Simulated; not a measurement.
# IrSb, r2SCAN: a self-consistent calculation at fixed positions

Program: an electronic-structure code (development build), plane waves with its own PAW datasets. The cell is a known structure type with other elements put in, at an estimated volume. It was generated, and needn't be a real material.

## Input

Lengths are in Å, energies in eV and positions fractional. Keys for the starting density, mixing and convergence are left out.

```yaml
crystal:
  lattice:
    - [0.0, 2.79889019, 2.79889019]
    - [2.79889019, 0.0, 2.79889019]
    - [2.79889019, 2.79889019, 0.0]
  atoms:
    - { symbol: Ir, position: [0.0, 0.0, 0.0] }
    - { symbol: Sb, position: [0.5, 0.5, 0.5] }
kpoints:
  mp_grid: { grid: [6, 6, 6], shift: [0.0, 0.0, 0.0] }
magnetization:
  spin_polarized: false
scf:
  occupations: { method: cold, width: 0.0205 }
  lower_state_search: "off"
hamiltonian:
  pseudopotentials: { kind: paw }
  xc: r2scan
basis:
  ecutwfc: 500
```

## Result

- Free energy: -18447.3180 eV per cell, -9223.6590 eV per atom (its zero depends on the PAW datasets)
- Energy extrapolated to zero smearing: -18447.3178 eV per cell
- Valence electrons: 32
- k-points at the start of the run: 16
- Spin: not polarised

Electrons near each atom are the smooth valence density's integral over a sphere (radii in Å: Ir 1.40, Sb 1.40). The spheres may overlap, only waves up to 11 Å⁻¹ are summed, and the values aren't ionic charges.

| Atom | Electrons |
|---|---|
| Ir 1 | 15.93 |
| Sb 2 | 13.07 |

Long-wave Fourier components of the smooth valence density, as the integral over the cell of the density times exp(-iG·r), in electrons:

| h k l | d, Å | Re | Im |
|---|---|---|---|
| 0 0 1 | 3.232 | 1.37 | 0.00 |
| 0 1 0 | 3.232 | 1.37 | 0.00 |
| 1 0 0 | 3.232 | 1.37 | 0.00 |
| 1 1 1 | 3.232 | 1.37 | 0.00 |
| 0 1 1 | 2.799 | 17.6 | 0.00 |
| 1 0 1 | 2.799 | 17.6 | 0.00 |
| 1 1 0 | 2.799 | 17.6 | 0.00 |
| 0 1 -1 | 1.979 | 11.4 | 0.00 |
| 1 0 -1 | 1.979 | 11.4 | 0.00 |
| 1 1 2 | 1.979 | 11.4 | 0.00 |
| 1 2 1 | 1.979 | 11.4 | 0.00 |
| 1 -1 0 | 1.979 | 11.4 | 0.00 |
| 2 1 1 | 1.979 | 11.4 | 0.00 |
| 0 1 2 | 1.688 | -0.75 | 0.00 |

This state isn't known to be the ground state.
